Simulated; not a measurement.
# Th2TeN2, a composed functional: a self-consistent calculation at fixed positions

Program: an electronic-structure code (development build), plane waves with its own PAW datasets. The cell is strained, with displaced atoms. It was generated, and needn't be a real material.

## Input

Lengths are in Å, energies in eV and positions fractional. Keys for the starting density, mixing and convergence are left out.

```yaml
crystal:
  lattice:
    - [0.00697, 4.066004, -0.049471]
    - [4.111519, 0.00697, -0.071432]
    - [2.172781, 2.115119, -6.60577]
  atoms:
    - { symbol: Th, position: [0.356252, 0.357419, 0.303897] }
    - { symbol: Th, position: [0.660827, 0.654128, 0.688764] }
    - { symbol: Te, position: [0.000425, 0.005114, 0.994171] }
    - { symbol: "N", position: [0.258423, 0.757504, 0.501157] }
    - { symbol: "N", position: [0.748102, 0.242029, 0.495006] }
kpoints:
  mp_grid: { grid: [5, 5, 3], shift: [0.0, 0.0, 0.5] }
magnetization:
  spin_polarized: false
scf:
  occupations: { method: fermi_dirac, width: 0.0166 }
  lower_state_search: "off"
hamiltonian:
  pseudopotentials: { kind: paw }
  xc: { exchange: { slater: 0.36, b88: 0.64 }, correlation: pbe }
basis:
  ecutwfc: 420
```

## Result

- Free energy: -33878.9018 eV per cell, -6775.7804 eV per atom (its zero depends on the PAW datasets)
- Energy extrapolated to zero smearing: -33878.9018 eV per cell
- Valence electrons: 50
- k-points at the start of the run: 38
- Spin: not polarised

Electrons near each atom are the smooth valence density's integral over a sphere (radii in Å: Th 1.40, Te 1.40, N 1.02). The spheres may overlap, only waves up to 11 Å⁻¹ are summed, and the values aren't ionic charges.

| Atom | Electrons |
|---|---|
| Th 1 | 8.62 |
| Th 2 | 8.64 |
| Te 3 | 14.19 |
| N 4 | 4.88 |
| N 5 | 4.88 |

Long-wave Fourier components of the smooth valence density, as its integral over the cell times exp(-iG·r), in electrons:

| h k l | d, Å | Re | Im |
|---|---|---|---|
| 0 0 1 | 6.541 | -1.98 | 0.26 |
| 0 1 1 | 3.960 | 4.58 | 0.12 |
| 1 0 1 | 3.909 | 5.35 | 0.59 |
| 0 1 0 | 3.882 | 4.91 | -0.11 |
| 1 0 0 | 3.856 | 4.50 | 0.34 |
| 0 0 2 | 3.271 | 10.8 | 0.61 |
| 0 1 2 | 3.044 | 18.0 | 0.48 |
| 1 0 2 | 3.010 | 16.5 | 0.60 |
| 0 1 -1 | 2.940 | 16.1 | -1.05 |
| 1 0 -1 | 2.938 | 16.5 | -0.91 |
| 1 1 1 | 2.894 | 9.43 | -0.42 |
| 1 -1 0 | 2.886 | 9.37 | 0.29 |
| 1 1 2 | 2.688 | 12.3 | 0.47 |
| 1 -1 -1 | 2.647 | 12.3 | -0.18 |

This state isn't known to be the ground state.
